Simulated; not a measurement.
# Li2P2H4O4YPd2Sn, r2SCAN +U: a self-consistent calculation at fixed positions

Program: an electronic-structure code (development build), plane waves with its own PAW datasets. The cell is a stack of two films. It was generated, and needn't be a real material.

## Input

Lengths are in Å, energies in eV and positions fractional. Keys for the starting density, mixing and convergence are left out.

```yaml
crystal:
  lattice:
    - [7.467796, 0.005329, 0.070205]
    - [0.26753, 5.006768, 0.011776]
    - [0.062157, 0.012336, 6.666351]
  atoms:
    - { symbol: Li, position: [0.30373, 0.846826, 0.533156] }
    - { symbol: Li, position: [0.130454, 0.602083, 0.240381] }
    - { symbol: P, position: [0.45979, 0.333141, 0.342569] }
    - { symbol: P, position: [0.981649, 0.150958, 0.43804] }
    - { symbol: H, position: [0.471366, 0.238562, 0.118562] }
    - { symbol: H, position: [0.837063, 0.075304, 0.441474] }
    - { symbol: H, position: [0.603856, 0.816729, 0.068261] }
    - { symbol: H, position: [0.618777, 0.379365, 0.33469] }
    - { symbol: O, position: [0.351627, 0.542537, 0.355415] }
    - { symbol: O, position: [0.101485, 0.958682, 0.422165] }
    - { symbol: O, position: [0.455111, 0.113936, 0.523695] }
    - { symbol: O, position: [0.991018, 0.360543, 0.269639] }
    - { symbol: "Y", position: [0.13191, 0.281547, 0.79239] }
    - { symbol: Pd, position: [0.876491, 0.781007, 0.792381] }
    - { symbol: Pd, position: [0.385486, 0.79265, 0.802594] }
    - { symbol: Sn, position: [0.644965, 0.290175, 0.803664] }
kpoints:
  mp_grid: { grid: [3, 4, 3], shift: [0.0, 0.5, 0.5] }
magnetization:
  spin_polarized: false
scf:
  occupations: { method: fermi_dirac }
  lower_state_search: "off"
hamiltonian:
  pseudopotentials: { kind: paw }
  xc: r2scan
  hubbard:
    projectors: all-electron-ortho-atomic
    sites: [{ species: Pd, l: d, u_eff: 1.83 }]
basis:
  ecutwfc: 500
```

## Result

- Free energy: -28129.5642 eV per cell, -1758.0978 eV per atom (its zero depends on the PAW datasets)
- Energy extrapolated to zero smearing: -28129.4871 eV per cell
- Valence electrons: 105
- k-points at the start of the run: 18
- Spin: not polarised

Electrons near each atom are the smooth valence density's integral over a sphere (radii in Å: Li 1.40, P 1.39, H 0.66, O 0.95, Y 1.40, Pd 1.40, Sn 1.40). The spheres may overlap, only waves up to 11 Å⁻¹ are summed, and the values aren't ionic charges.

| Atom | Electrons |
|---|---|
| Li 1 | 5.31 |
| Li 2 | 4.14 |
| P 3 | 8.70 |
| P 4 | 9.25 |
| H 5 | 0.68 |
| H 6 | 1.02 |
| H 7 | 0.49 |
| H 8 | 0.96 |
| O 9 | 6.24 |
| O 10 | 6.26 |
| O 11 | 5.81 |
| O 12 | 5.92 |
| Y 13 | 8.70 |
| Pd 14 | 17.10 |
| Pd 15 | 17.26 |
| Sn 16 | 11.95 |

Eigenvalues of the Hubbard occupation matrices (for one spin):

- Pd 14 4d: 0.93 0.94 0.97 0.97 0.98
- Pd 15 4d: 0.94 0.95 0.97 0.97 0.98

Long-wave Fourier components of the smooth valence density, as its integral over the cell times exp(-iG·r), in electrons:

| h k l | d, Å | Re | Im |
|---|---|---|---|
| 1 0 0 | 7.456 | -1.27 | -8.75 |
| 0 0 1 | 6.665 | -6.82 | 30.6 |
| 1 0 1 | 5.016 | -9.74 | 3.19 |
| 0 1 0 | 5.007 | 3.64 | 3.42 |
| 1 0 -1 | 4.924 | 7.62 | 15.8 |
| 1 1 0 | 4.264 | 7.30 | 0.39 |
| 1 -1 0 | 4.056 | -4.33 | -1.95 |
| 0 1 1 | 4.010 | -21.1 | 17.9 |
| 0 1 -1 | 3.996 | 8.92 | -3.20 |
| 2 0 0 | 3.728 | 11.8 | 15.2 |
| 1 1 1 | 3.615 | -3.42 | -2.75 |
| 1 1 -1 | 3.570 | -6.54 | 2.26 |
| 1 -1 1 | 3.476 | 5.47 | 0.84 |
| 1 -1 -1 | 3.454 | -9.73 | 4.63 |

This state isn't known to be the ground state.
